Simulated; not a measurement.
# CsO8S2Au, a composed functional: a self-consistent calculation at fixed positions

Program: an electronic-structure code (development build), plane waves with its own PAW datasets. The cell is a known structure type with other elements put in, at an estimated volume. It was generated, and needn't be a real material.

## Input

Lengths are in Å, energies in eV and positions fractional. Keys for the starting density, mixing and convergence are left out.

```yaml
crystal:
  lattice:
    - [4.279687, 0.0, 0.0]
    - [1.425054, 4.820152, 0.0]
    - [0.24451, 2.136348, 8.720263]
  atoms:
    - { symbol: Cs, position: [0.0, 0.5, 0.0] }
    - { symbol: O, position: [0.3162, 0.9632, 0.8587] }
    - { symbol: O, position: [0.6838, 0.0368, 0.1413] }
    - { symbol: O, position: [0.2174, 0.2384, 0.5861] }
    - { symbol: O, position: [0.7826, 0.7616, 0.4139] }
    - { symbol: O, position: [0.5269, 0.3747, 0.7554] }
    - { symbol: O, position: [0.4731, 0.6253, 0.2446] }
    - { symbol: S, position: [0.45, 0.1259, 0.7308] }
    - { symbol: S, position: [0.55, 0.8741, 0.2692] }
    - { symbol: O, position: [0.2464, 0.0916, 0.3104] }
    - { symbol: O, position: [0.7536, 0.9084, 0.6896] }
    - { symbol: Au, position: [0.0, 0.0, 0.5] }
kpoints:
  mp_grid: { grid: [5, 4, 2], shift: [0.5, 0.5, 0.0] }
magnetization:
  spin_polarized: false
scf:
  occupations: { method: fermi_dirac }
  lower_state_search: "off"
hamiltonian:
  pseudopotentials: { kind: paw }
  xc: { exchange: r2scan, correlation: pbesol }
basis:
  ecutwfc: 500
```

## Result

- Free energy: -25244.7365 eV per cell, -2103.7280 eV per atom (its zero depends on the PAW datasets)
- Energy extrapolated to zero smearing: -25244.7365 eV per cell
- Valence electrons: 88
- k-points at the start of the run: 20
- Spin: not polarised

Electrons near each atom are the smooth valence density's integral over a sphere (radii in Å: Cs 1.40, O 0.95, S 1.32, Au 1.40). The spheres may overlap, only waves up to 11 Å⁻¹ are summed, and the values aren't ionic charges.

| Atom | Electrons |
|---|---|
| Cs 1 | 6.71 |
| O 2 | 5.98 |
| O 3 | 5.98 |
| O 4 | 5.90 |
| O 5 | 5.90 |
| O 6 | 5.97 |
| O 7 | 5.97 |
| S 8 | 9.82 |
| S 9 | 9.82 |
| O 10 | 5.92 |
| O 11 | 5.92 |
| Au 12 | 18.05 |

Long-wave Fourier components of the smooth valence density, as the integral over the cell of the density times exp(-iG·r), in electrons:

| h k l | d, Å | Re | Im |
|---|---|---|---|
| 0 0 1 | 8.720 | -17.7 | 0.00 |
| 0 1 0 | 4.682 | 27.4 | 0.00 |
| 0 1 1 | 4.607 | -7.51 | 0.00 |
| 0 0 2 | 4.360 | -2.61 | 0.00 |
| 1 0 0 | 4.100 | 0.46 | 0.00 |
| 1 0 -1 | 3.773 | -16.3 | 0.00 |
| 0 1 -1 | 3.768 | -25.8 | 0.00 |
| 0 1 2 | 3.654 | -3.22 | 0.00 |
| 1 0 1 | 3.651 | -10.1 | 0.00 |
| 1 1 0 | 3.642 | -4.42 | 0.00 |
| 1 1 1 | 3.552 | -14.5 | 0.00 |
| 1 0 -2 | 3.053 | 23.1 | 0.00 |
| 1 1 2 | 3.023 | 16.5 | 0.00 |
| 1 0 2 | 2.926 | 34.1 | 0.00 |

This state isn't known to be the ground state.
